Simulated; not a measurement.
# Sc6RhTe2, LDA: a self-consistent calculation at fixed positions

Program: an electronic-structure code (development build), plane waves with its own PAW datasets. The cell is strained, with displaced atoms. It was generated, and needn't be a real material.

## Input

Lengths are in Å, energies in eV and positions fractional. Keys for the starting density, mixing and convergence are left out.

```yaml
crystal:
  lattice:
    - [3.783572, 6.706457, 0.037641]
    - [-3.813433, 6.723698, -0.080496]
    - [0.058746, -0.012304, 3.880905]
  atoms:
    - { symbol: Sc, position: [0.239242, 0.758127, 0.97732] }
    - { symbol: Sc, position: [0.773209, 0.98209, 0.045561] }
    - { symbol: Sc, position: [0.006158, 0.268087, 0.949202] }
    - { symbol: Sc, position: [0.566503, 0.39447, 0.455732] }
    - { symbol: Sc, position: [0.389112, 0.06685, 0.463862] }
    - { symbol: Sc, position: [0.020685, 0.575935, 0.476517] }
    - { symbol: Rh, position: [0.013259, 0.007878, 0.601952] }
    - { symbol: Te, position: [0.313538, 0.359313, 0.963808] }
    - { symbol: Te, position: [0.664572, 0.659252, 0.95394] }
kpoints:
  mp_grid: { grid: [3, 3, 5], shift: [0.0, 0.0, 0.0] }
magnetization:
  spin_polarized: false
scf:
  occupations: { method: fermi_dirac }
  lower_state_search: "off"
hamiltonian:
  pseudopotentials: { kind: paw }
  xc: lda
basis:
  ecutwfc: 420
```

## Result

- Free energy: -32472.9605 eV per cell, -3608.1067 eV per atom (its zero depends on the PAW datasets)
- Energy extrapolated to zero smearing: -32472.7794 eV per cell
- Valence electrons: 115
- k-points at the start of the run: 23
- Spin: not polarised

Electrons near each atom are the smooth valence density's integral over a sphere (radii in Å: Sc 1.40, Rh 1.40, Te 1.40). The spheres may overlap, only waves up to 11 Å⁻¹ are summed, and the values aren't ionic charges.

| Atom | Electrons |
|---|---|
| Sc 1 | 9.79 |
| Sc 2 | 9.60 |
| Sc 3 | 9.83 |
| Sc 4 | 9.55 |
| Sc 5 | 9.59 |
| Sc 6 | 9.65 |
| Rh 7 | 16.40 |
| Te 8 | 14.48 |
| Te 9 | 14.25 |

Long-wave Fourier components of the smooth valence density, as its integral over the cell times exp(-iG·r), in electrons:

| h k l | d, Å | Re | Im |
|---|---|---|---|
| 1 1 0 | 6.715 | 3.10 | 3.30 |
| 0 1 0 | 6.623 | 0.50 | -4.10 |
| 1 0 0 | 6.598 | 7.80 | -6.15 |
| 0 0 1 | 3.880 | 11.3 | 9.93 |
| 1 2 0 | 3.864 | 18.6 | 2.28 |
| 2 1 0 | 3.849 | 17.8 | -1.97 |
| 1 -1 0 | 3.797 | 21.6 | 0.32 |
| 0 1 -1 | 3.392 | -9.48 | 3.01 |
| 1 0 1 | 3.379 | -2.98 | 10.6 |
| 1 1 -1 | 3.368 | -12.9 | -7.93 |
| 2 2 0 | 3.357 | 6.99 | -0.02 |
| 1 1 1 | 3.350 | -0.37 | 3.47 |
| 0 2 0 | 3.312 | 8.48 | -0.78 |
| 1 0 -1 | 3.310 | -8.50 | -6.41 |

This state isn't known to be the ground state.
